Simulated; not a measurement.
# I4Sc2, r2SCAN: a self-consistent calculation at fixed positions

Program: an electronic-structure code (development build), plane waves with its own PAW datasets. The cell is a known structure type with other elements put in, at an estimated volume. It was generated, and needn't be a real material.

## Input

Lengths are in Å, energies in eV and positions fractional. Keys for the starting density, mixing and convergence are left out.

```yaml
crystal:
  lattice:
    - [0.0, 0.0, 6.256614]
    - [6.246247, 0.0, 0.0]
    - [3.123123, 5.86577, -3.128307]
  atoms:
    - { symbol: I, position: [0.11811, 0.1032, 0.23622] }
    - { symbol: I, position: [0.88189, 0.8968, 0.76378] }
    - { symbol: I, position: [0.38189, 0.33942, 0.76378] }
    - { symbol: I, position: [0.61811, 0.66058, 0.23622] }
    - { symbol: Sc, position: [0.25, 0.0, 0.0] }
    - { symbol: Sc, position: [0.75, 0.0, 0.0] }
kpoints:
  mp_grid: { grid: [3, 3, 3], shift: [0.0, 0.0, 0.5] }
magnetization:
  spin_polarized: false
scf:
  occupations: { method: fermi_dirac, width: 0.0177 }
  lower_state_search: "off"
hamiltonian:
  pseudopotentials: { kind: paw }
  xc: r2scan
basis:
  ecutwfc: 500
```

## Result

- Free energy: -34396.5676 eV per cell, -5732.7613 eV per atom (its zero depends on the PAW datasets)
- Energy extrapolated to zero smearing: -34396.5636 eV per cell
- Valence electrons: 90
- k-points at the start of the run: 8
- Spin: not polarised

Electrons near each atom are the smooth valence density's integral over a sphere (radii in Å: I 1.40, Sc 1.40). The spheres may overlap, only waves up to 11 Å⁻¹ are summed, and the values aren't ionic charges.

| Atom | Electrons |
|---|---|
| I 1 | 15.32 |
| I 2 | 15.32 |
| I 3 | 15.32 |
| I 4 | 15.32 |
| Sc 5 | 10.20 |
| Sc 6 | 10.20 |

Long-wave Fourier components of the smooth valence density, as its integral over the cell times exp(-iG·r), in electrons:

| h k l | d, Å | Re | Im |
|---|---|---|---|
| 0 0 1 | 5.866 | 23.5 | 0.00 |
| 0 1 0 | 5.513 | 25.6 | 0.00 |
| 0 1 1 | 5.513 | 25.6 | 0.00 |
| 1 -1 0 | 3.530 | 45.1 | 0.00 |
| 1 1 1 | 3.530 | -45.1 | 0.00 |
| 1 1 -1 | 3.530 | 45.1 | 0.00 |
| 1 -1 -2 | 3.530 | -45.1 | 0.00 |
| 0 1 -1 | 3.314 | 9.16 | 0.00 |
| 0 1 2 | 3.314 | 9.16 | 0.00 |
| 2 0 -1 | 3.128 | 28.9 | 0.00 |
| 0 2 1 | 3.123 | -25.7 | 0.00 |
| 0 0 2 | 2.933 | -26.3 | 0.00 |
| 2 0 0 | 2.760 | -8.44 | 0.00 |
| 2 0 -2 | 2.760 | -8.44 | 0.00 |

This state isn't known to be the ground state.
